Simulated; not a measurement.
# SiFe2V, PBEsol with spin-orbit coupling: a self-consistent calculation at fixed positions

Program: an electronic-structure code (development build), plane waves with its own PAW datasets. The cell is a known structure type with other elements put in, at an estimated volume, with no exact symmetry. It was generated, and needn't be a real material.

## Input

Lengths are in Å, energies in eV and positions fractional. Keys for the starting density, mixing and convergence are left out.

```yaml
crystal:
  lattice:
    - [0.006543, 2.775051, 2.792061]
    - [2.792587, 0.004219, 2.794385]
    - [2.784245, 2.769034, 0.01256]
  atoms:
    - { symbol: Si, position: [0.500374, 0.509137, 0.508295] }
    - { symbol: Fe, position: [0.257611, 0.242195, 0.255861], spin: 3.66, spin_axis: [0.0, 0.0, 1.0] }
    - { symbol: Fe, position: [0.74486, 0.738019, 0.753332], spin: 3.66, spin_axis: [0.95, 0.0, 0.31225] }
    - { symbol: V, position: [0.006048, 0.998826, 0.996653] }
kpoints:
  mp_grid: { grid: [6, 6, 6], shift: [0.0, 0.0, 0.0] }
magnetization:
  noncollinear: true
  spin_orbit: true
scf:
  occupations: { method: fermi_dirac, width: 0.0609 }
hamiltonian:
  pseudopotentials: { kind: paw_fr }
  xc: pbesol
basis:
  ecutwfc: 420
```

## Result

The moments were held by a constraint that the input above leaves out: spin_locking {"lock_directions": true}.

- Free energy: -12407.1908 eV per cell, -3101.7977 eV per atom (its zero depends on the PAW datasets)
- Energy extrapolated to zero smearing: -12407.1616 eV per cell
- Valence electrons: 49
- k-points at the start of the run: 216
- Spin: spinor wavefunctions
- Total spin moment of the cell: about (0.4, 0.0, 0.5) μB

Electrons near each atom are the smooth valence density's integral over a sphere (radii in Å: Si 1.40, Fe 1.40, V 1.40). The spheres may overlap, only waves up to 11 Å⁻¹ are summed, and the values aren't ionic charges. The spin moments are the program's own, under a smooth weight round each atom that overlaps its neighbours', so an atom can show some of a neighbour's spin and they needn't add up to the total.

| Atom | Electrons | Spin moment (x, y, z), μB |
|---|---|---|
| Si 1 | 4.10 | 0.00, 0.00, 0.00 |
| Fe 2 | 16.51 | 0.00, 0.00, 0.35 |
| Fe 3 | 16.51 | 0.33, 0.00, 0.11 |
| V 4 | 12.90 | 0.03, 0.00, 0.03 |

Long-wave Fourier components of the smooth valence density, as the integral over the cell of the density times exp(-iG·r), in electrons:

| h k l | d, Å | Re | Im |
|---|---|---|---|
| 1 1 1 | 3.220 | 8.96 | 0.11 |
| 0 1 0 | 3.213 | 7.15 | 0.13 |
| 1 0 0 | 3.210 | 6.49 | -0.33 |
| 0 0 1 | 3.200 | 7.26 | 0.26 |
| 1 1 0 | 2.787 | -13.2 | -1.51 |
| 0 1 1 | 2.785 | -13.2 | -0.62 |
| 1 0 1 | 2.770 | -13.2 | 0.62 |
| 1 2 1 | 1.975 | 21.9 | 1.43 |
| 2 1 1 | 1.968 | 21.9 | 0.03 |
| 1 0 -1 | 1.965 | 21.9 | 0.02 |
| 1 -1 0 | 1.965 | 21.9 | -1.39 |
| 1 1 2 | 1.963 | 21.9 | 0.01 |
| 0 1 -1 | 1.961 | 21.8 | 1.41 |
| 2 2 1 | 1.684 | 3.08 | -0.33 |
